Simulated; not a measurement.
# MoOs4, r2SCAN: a self-consistent calculation at fixed positions

Program: an electronic-structure code (development build), plane waves with its own PAW datasets. The cell is a known structure type with other elements put in, at an estimated volume. It was generated, and needn't be a real material.

## Input

Lengths are in Å, energies in eV and positions fractional. Keys for the starting density, mixing and convergence are left out.

```yaml
crystal:
  lattice:
    - [0.0, 0.0, 3.739738]
    - [3.001024, -3.001024, 1.869869]
    - [3.001024, 3.001024, -1.869869]
  atoms:
    - { symbol: Mo, position: [0.0, 0.0, 0.0] }
    - { symbol: Os, position: [0.4, 0.8, 0.6] }
    - { symbol: Os, position: [0.2, 0.4, 0.8] }
    - { symbol: Os, position: [0.6, 0.2, 0.4] }
    - { symbol: Os, position: [0.8, 0.6, 0.2] }
kpoints:
  mp_grid: { grid: [6, 4, 4], shift: [0.0, 0.5, 0.5] }
magnetization:
  spin_polarized: false
scf:
  occupations: { method: methfessel_paxton, width: 0.0194 }
  lower_state_search: "off"
hamiltonian:
  pseudopotentials: { kind: paw }
  xc: r2scan
basis:
  ecutwfc: 500
```

## Result

- Free energy: -50557.1942 eV per cell, -10111.4388 eV per atom (its zero depends on the PAW datasets)
- Energy extrapolated to zero smearing: -50557.1942 eV per cell
- Valence electrons: 78
- k-points at the start of the run: 48
- Spin: not polarised

Electrons near each atom are the smooth valence density's integral over a sphere (radii in Å: Mo 1.40, Os 1.40). The spheres may overlap, only waves up to 11 Å⁻¹ are summed, and the values aren't ionic charges.

| Atom | Electrons |
|---|---|
| Mo 1 | 13.24 |
| Os 2 | 15.38 |
| Os 3 | 15.38 |
| Os 4 | 15.38 |
| Os 5 | 15.38 |

Long-wave Fourier components of the smooth valence density, as its integral over the cell times exp(-iG·r), in electrons:

| h k l | d, Å | Re | Im |
|---|---|---|---|
| 0 1 0 | 4.244 | -1.68 | 0.00 |
| 0 0 1 | 4.244 | -1.68 | 0.00 |
| 1 1 0 | 3.174 | -1.43 | 0.00 |
| 1 0 0 | 3.174 | -1.43 | 0.00 |
| 1 0 -1 | 3.174 | -1.43 | 0.00 |
| 1 1 -1 | 3.174 | -1.43 | 0.00 |
| 0 1 1 | 3.001 | -1.41 | 0.00 |
| 0 1 -1 | 3.001 | -1.41 | 0.00 |
| 1 0 1 | 2.181 | 28.6 | 0.00 |
| 1 0 -2 | 2.181 | -0.92 | 0.00 |
| 1 1 1 | 2.181 | -0.93 | 0.00 |
| 1 2 0 | 2.181 | 28.7 | 0.00 |
| 1 2 -1 | 2.181 | -0.93 | 0.00 |
| 1 -1 0 | 2.181 | -0.93 | 0.00 |

This state isn't known to be the ground state.
